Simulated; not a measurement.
# Se4TiZr, PBE: a self-consistent calculation at fixed positions

Program: an electronic-structure code (development build), plane waves with its own PAW datasets. The cell matches entry 1523424 of the Crystallography Open Database, at 0.976 times its volume per atom.

## Input

Lengths are in Å, energies in eV and positions fractional. Keys for the starting density, mixing and convergence are left out.

```yaml
crystal:
  lattice:
    - [6.050549, 0.0, 0.0]
    - [0.0, 3.639256, 0.0]
    - [0.0, 0.0, 6.149738]
  atoms:
    - { symbol: Se, position: [0.25, 0.0, 0.33] }
    - { symbol: Se, position: [0.75, 0.0, 0.67] }
    - { symbol: Ti, position: [0.0, 0.0, 0.0] }
    - { symbol: Se, position: [0.25, 0.5, 0.83] }
    - { symbol: Se, position: [0.75, 0.5, 0.17] }
    - { symbol: Zr, position: [0.0, 0.5, 0.5] }
kpoints:
  mp_grid: { grid: [3, 5, 3], shift: [0.0, 0.0, 0.0] }
magnetization:
  spin_polarized: false
scf:
  occupations: { method: fermi_dirac }
  lower_state_search: "off"
hamiltonian:
  pseudopotentials: { kind: paw }
  xc: pbe
basis:
  ecutwfc: 420
```

## Result

- Free energy: -28566.6805 eV per cell, -4761.1134 eV per atom (its zero depends on the PAW datasets)
- Energy extrapolated to zero smearing: -28566.6461 eV per cell
- Valence electrons: 88
- k-points at the start of the run: 15
- Spin: not polarised

Electrons near each atom are the smooth valence density's integral over a sphere (radii in Å: Se 1.40, Ti 1.40, Zr 1.40). The spheres may overlap, only waves up to 11 Å⁻¹ are summed, and the values aren't ionic charges.

| Atom | Electrons |
|---|---|
| Se 1 | 15.18 |
| Se 2 | 15.18 |
| Ti 3 | 10.96 |
| Se 4 | 15.13 |
| Se 5 | 15.13 |
| Zr 6 | 10.32 |

Long-wave Fourier components of the smooth valence density, as its integral over the cell times exp(-iG·r), in electrons:

| h k l | d, Å | Re | Im |
|---|---|---|---|
| 0 0 1 | 6.150 | 0.54 | 0.00 |
| 1 0 0 | 6.051 | 20.0 | 0.00 |
| 1 0 1 | 4.313 | 0.87 | 0.00 |
| 1 0 -1 | 4.313 | 0.89 | 0.00 |
| 0 1 0 | 3.639 | 1.11 | 0.00 |
| 0 1 1 | 3.132 | -7.94 | 0.00 |
| 0 1 -1 | 3.132 | -7.94 | 0.00 |
| 1 1 0 | 3.119 | 1.31 | 0.00 |
| 1 -1 0 | 3.119 | 1.31 | 0.00 |
| 0 0 2 | 3.075 | -10.3 | 0.00 |
| 2 0 0 | 3.025 | -30.6 | 0.00 |
| 1 1 1 | 2.781 | -24.2 | 0.00 |
| 1 1 -1 | 2.781 | 48.4 | 0.00 |
| 1 -1 1 | 2.781 | -24.2 | 0.00 |

This state isn't known to be the ground state.
